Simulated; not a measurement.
# Ag6Te3Rb2, a composed functional: a self-consistent calculation at fixed positions

Program: an electronic-structure code (development build), plane waves with its own PAW datasets. The cell is a crystal's, with a point defect. It was generated, and needn't be a real material.

## Input

Lengths are in Å, energies in eV and positions fractional. Keys for the starting density, mixing and convergence are left out.

```yaml
crystal:
  lattice:
    - [0.002495, 4.673912, 0.001206]
    - [8.880075, -2.332216, 0.000341]
    - [3.630321, -0.000265, -8.526951]
  atoms:
    - { symbol: Ag, position: [0.715892, 0.380958, 0.51796] }
    - { symbol: Ag, position: [0.265612, 0.607959, 0.484632] }
    - { symbol: Te, position: [0.531987, 0.056155, 0.764428] }
    - { symbol: Te, position: [0.41779, 0.952549, 0.223773] }
    - { symbol: Te, position: [0.823442, 0.592428, 0.704096] }
    - { symbol: Ag, position: [0.027018, 0.145119, 0.561288] }
    - { symbol: Ag, position: [0.927216, 0.867831, 0.429731] }
    - { symbol: Rb, position: [0.168703, 0.266877, 0.949769] }
    - { symbol: Rb, position: [0.883892, 0.761622, 0.008333] }
    - { symbol: Ag, position: [0.593443, 0.151051, 0.381366] }
    - { symbol: Ag, position: [0.420634, 0.818053, 0.589855] }
kpoints:
  mp_grid: { grid: [4, 3, 2], shift: [0.5, 0.5, 0.5] }
magnetization:
  spin_polarized: false
scf:
  occupations: { method: fermi_dirac, width: 0.0715 }
  lower_state_search: "off"
hamiltonian:
  pseudopotentials: { kind: paw }
  xc:
    exchange: { pbe: { weight: 1.0, kappa: 0.909, mu: 0.2345 } }
    correlation: pbe
basis:
  ecutwfc: 420
```

## Result

- Free energy: -73168.1385 eV per cell, -6651.6490 eV per atom (its zero depends on the PAW datasets)
- Energy extrapolated to zero smearing: -73168.1365 eV per cell
- Valence electrons: 180
- k-points at the start of the run: 12
- Spin: not polarised

Electrons near each atom are the smooth valence density's integral over a sphere (radii in Å: Ag 1.40, Te 1.40, Rb 1.40). The spheres may overlap, only waves up to 11 Å⁻¹ are summed, and the values aren't ionic charges.

| Atom | Electrons |
|---|---|
| Ag 1 | 17.97 |
| Ag 2 | 18.07 |
| Te 3 | 14.12 |
| Te 4 | 14.13 |
| Te 5 | 14.12 |
| Ag 6 | 18.01 |
| Ag 7 | 18.09 |
| Rb 8 | 7.46 |
| Rb 9 | 7.45 |
| Ag 10 | 18.04 |
| Ag 11 | 18.16 |

Long-wave Fourier components of the smooth valence density, as its integral over the cell times exp(-iG·r), in electrons:

| h k l | d, Å | Re | Im |
|---|---|---|---|
| 0 0 1 | 8.527 | -82.0 | 13.2 |
| 0 1 0 | 8.172 | 29.2 | 7.11 |
| 0 1 1 | 7.562 | -1.90 | -18.8 |
| 0 1 -1 | 5.002 | -0.08 | 12.3 |
| 0 1 2 | 4.588 | -6.45 | 7.34 |
| 1 0 0 | 4.495 | -12.0 | 11.3 |
| 1 -1 0 | 4.492 | -31.1 | -9.12 |
| 0 2 1 | 4.421 | 20.3 | 5.57 |
| 0 0 2 | 4.264 | 35.5 | -3.11 |
| 1 0 1 | 4.165 | -4.62 | -2.81 |
| 1 -1 -1 | 4.165 | 21.4 | -9.62 |
| 0 2 0 | 4.086 | -3.29 | -11.8 |
| 1 0 -1 | 3.812 | 7.34 | -12.7 |
| 1 -1 1 | 3.808 | 15.0 | -2.50 |

This state isn't known to be the ground state.
